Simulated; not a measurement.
# H, a composed functional: a self-consistent calculation at fixed positions

Program: an electronic-structure code (development build), plane waves with its own PAW datasets. The system is an isolated atom, molecule or cluster in a periodic box.

## Input

Lengths are in Å, energies in eV and positions fractional. Keys for the starting density, mixing and convergence are left out.

```yaml
crystal:
  lattice:
    - [11.546055, 0.0, 0.0]
    - [0.0, 10.969961, 0.0]
    - [0.0, 0.0, 9.231223]
  atoms:
    - { symbol: H, position: [0.595428, 0.852971, 0.551266] }
kpoints:
  mp_grid: { grid: [1, 1, 1], shift: [0.0, 0.0, 0.0] }
magnetization:
  spin_polarized: false
scf:
  occupations: { method: gaussian, width: 0.2987 }
  lower_state_search: "off"
hamiltonian:
  pseudopotentials: { kind: paw }
  xc:
    exchange: { pbe: { weight: 1.0, kappa: 0.831, mu: 0.2517 } }
    correlation: pbesol
basis:
  ecutwfc: 420
```

## Result

- Free energy: -12.8738 eV per cell, -12.8738 eV per atom (its zero depends on the PAW datasets)
- Energy extrapolated to zero smearing: -12.7896 eV per cell
- Valence electrons: 1
- k-points at the start of the run: 1
- Spin: not polarised

Electrons near each atom are the smooth valence density's integral over a sphere (radii in Å: H 0.66). The spheres may overlap, only waves up to 11 Å⁻¹ are summed, and the values aren't ionic charges.

| Atom | Electrons |
|---|---|
| H 1 | 0.42 |

Long-wave Fourier components of the smooth valence density, as its integral over the cell times exp(-iG·r), in electrons:

| h k l | d, Å | Re | Im |
|---|---|---|---|
| 1 0 0 | 11.546 | -0.79 | 0.54 |
| 0 1 0 | 10.970 | 0.57 | 0.76 |
| 0 0 1 | 9.231 | -0.88 | 0.29 |
| 1 1 0 | 7.953 | -0.86 | -0.29 |
| 1 -1 0 | 7.953 | -0.04 | 0.90 |
| 1 0 1 | 7.210 | 0.53 | -0.70 |
| 1 0 -1 | 7.210 | 0.85 | -0.24 |
| 0 1 1 | 7.063 | -0.72 | -0.50 |
| 0 1 -1 | 7.063 | -0.28 | -0.83 |
| 1 1 1 | 6.025 | 0.84 | 0.00 |
| 1 1 -1 | 6.025 | 0.67 | 0.51 |
| 1 -1 1 | 6.025 | -0.23 | -0.81 |
| 1 -1 -1 | 6.025 | 0.30 | -0.78 |
| 2 0 0 | 5.773 | 0.30 | -0.77 |

This state isn't known to be the ground state.
